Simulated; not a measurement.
# NaSn2As2Ge, r2SCAN0: a self-consistent calculation at fixed positions

Program: an electronic-structure code (development build), plane waves with its own PAW datasets. The cell is a crystal's, with a point defect. It was generated, and needn't be a real material.

## Input

Lengths are in Å, energies in eV and positions fractional. Keys for the starting density, mixing and convergence are left out.

```yaml
crystal:
  lattice:
    - [4.268695, 0.017259, -0.078941]
    - [-2.119401, 3.704099, -0.04619]
    - [-2.310532, 1.001943, 9.690254]
  atoms:
    - { symbol: Na, position: [0.007692, 0.000383, 0.004783] }
    - { symbol: Sn, position: [0.207522, 0.787204, 0.631184] }
    - { symbol: Sn, position: [0.791014, 0.215762, 0.368415] }
    - { symbol: As, position: [0.398913, 0.591614, 0.224926] }
    - { symbol: As, position: [0.591889, 0.412644, 0.776759] }
    - { symbol: Ge, position: [0.460772, 0.455936, 0.526747] }
kpoints:
  mp_grid: { grid: [4, 3, 1], shift: [0, 0, 0] }
magnetization:
  spin_polarized: false
scf:
  occupations: { method: fermi_dirac, width: 0.0248 }
hamiltonian:
  pseudopotentials: { kind: paw }
  xc: r2scan0
basis:
  ecutwfc: 500
```

## Result

The hybrid ran on the mesh above. Its free energy and density were then corrected to a 5×5×2 mesh, by adding the change that an r2SCAN run showed between the two meshes.

- Free energy: -27593.2745 eV per cell, -4598.8791 eV per atom (its zero depends on the PAW datasets)
- Valence electrons: 81
- k-points at the start of the run: 7
- Spin: not polarised

Electrons near each atom are the smooth valence density's integral over a sphere (radii in Å: Na 1.40, Sn 1.40, As 1.40, Ge 1.40). The spheres may overlap, only waves up to 11 Å⁻¹ are summed, and the values aren't ionic charges.

| Atom | Electrons |
|---|---|
| Na 1 | 8.15 |
| Sn 2 | 12.31 |
| Sn 3 | 12.17 |
| As 4 | 13.96 |
| As 5 | 14.09 |
| Ge 6 | 13.21 |

Long-wave Fourier components of the smooth valence density, as its integral over the cell times exp(-iG·r), in electrons:

| h k l | d, Å | Re | Im |
|---|---|---|---|
| 0 0 1 | 9.667 | -17.7 | 1.91 |
| 0 0 2 | 4.833 | -6.83 | -4.12 |
| 0 1 0 | 3.701 | -18.3 | -2.70 |
| 1 -1 -1 | 3.662 | -17.7 | -2.40 |
| 1 0 0 | 3.654 | -17.0 | -3.51 |
| 1 0 -1 | 3.642 | 9.87 | 4.41 |
| 1 -1 0 | 3.566 | 9.94 | -0.48 |
| 0 1 1 | 3.555 | 10.2 | 0.92 |
| 0 1 -1 | 3.366 | 11.9 | 4.63 |
| 1 -1 -2 | 3.299 | 11.8 | 2.49 |
| 1 0 1 | 3.231 | 11.4 | -0.04 |
| 0 0 3 | 3.222 | 1.44 | 4.44 |
| 1 0 -2 | 3.206 | 34.7 | -4.62 |
| 1 -1 1 | 3.099 | 32.8 | 2.41 |

This state isn't known to be the ground state.
